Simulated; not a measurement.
# Ni5PdSn2, PBE0: a self-consistent calculation at fixed positions

Program: an electronic-structure code (development build), plane waves with its own PAW datasets. The cell is a crystal's, with a point defect. It was generated, and needn't be a real material.

## Input

Lengths are in Å, energies in eV and positions fractional. Keys for the starting density, mixing and convergence are left out.

```yaml
crystal:
  lattice:
    - [5.421748, -0.009242, -0.007124]
    - [-0.007717, 4.492732, 0.004496]
    - [-0.006258, 0.00473, 4.748602]
  atoms:
    - { symbol: Ni, position: [0.261427, 0.024053, 0.168826] }
    - { symbol: Ni, position: [0.741328, 0.016349, 0.141113] }
    - { symbol: Ni, position: [0.732428, 0.504002, 0.827869] }
    - { symbol: Pd, position: [0.248622, 0.500791, 0.84947] }
    - { symbol: Ni, position: [0.011556, 0.489257, 0.360962] }
    - { symbol: Ni, position: [0.502565, 0.002686, 0.659095] }
    - { symbol: Sn, position: [0.007354, 0.025593, 0.643484] }
    - { symbol: Sn, position: [0.49648, 0.521073, 0.316925] }
kpoints:
  mp_grid: { grid: [2, 3, 3], shift: [0, 0, 0] }
magnetization:
  spin_polarized: false
scf:
  occupations: { method: fermi_dirac }
hamiltonian:
  pseudopotentials: { kind: paw }
  xc: pbe0
basis:
  ecutwfc: 420
```

## Result

The hybrid ran on the mesh above. Its free energy and density were then corrected to a 4×4×4 mesh, by adding the change that a PBE run showed between the two meshes.

- Free energy: -48219.4973 eV per cell, -6027.4372 eV per atom (its zero depends on the PAW datasets)
- Valence electrons: 136
- k-points at the start of the run: 10
- Spin: not polarised

Electrons near each atom are the smooth valence density's integral over a sphere (radii in Å: Ni 1.38, Pd 1.40, Sn 1.40). The spheres may overlap, only waves up to 11 Å⁻¹ are summed, and the values aren't ionic charges.

| Atom | Electrons |
|---|---|
| Ni 1 | 17.68 |
| Ni 2 | 17.56 |
| Ni 3 | 17.62 |
| Pd 4 | 17.51 |
| Ni 5 | 17.69 |
| Ni 6 | 17.65 |
| Sn 7 | 12.33 |
| Sn 8 | 12.39 |

Long-wave Fourier components of the smooth valence density, as its integral over the cell times exp(-iG·r), in electrons:

| h k l | d, Å | Re | Im |
|---|---|---|---|
| 1 0 0 | 5.422 | -3.81 | -1.01 |
| 0 0 1 | 4.749 | 4.11 | -0.28 |
| 0 1 0 | 4.493 | 0.80 | -5.18 |
| 1 0 -1 | 3.577 | -0.61 | 9.91 |
| 1 0 1 | 3.567 | -9.71 | -5.49 |
| 1 -1 0 | 3.465 | -10.3 | 2.86 |
| 1 1 0 | 3.454 | -12.6 | -3.58 |
| 0 1 1 | 3.267 | -0.33 | -9.05 |
| 0 1 -1 | 3.260 | 3.21 | 7.82 |
| 1 -1 -1 | 2.803 | 4.71 | -0.24 |
| 1 -1 1 | 2.795 | 10.8 | 0.02 |
| 1 1 -1 | 2.793 | 5.62 | 2.39 |
| 1 1 1 | 2.793 | 9.23 | 4.36 |
| 2 0 0 | 2.711 | -8.44 | -5.25 |

This state isn't known to be the ground state.
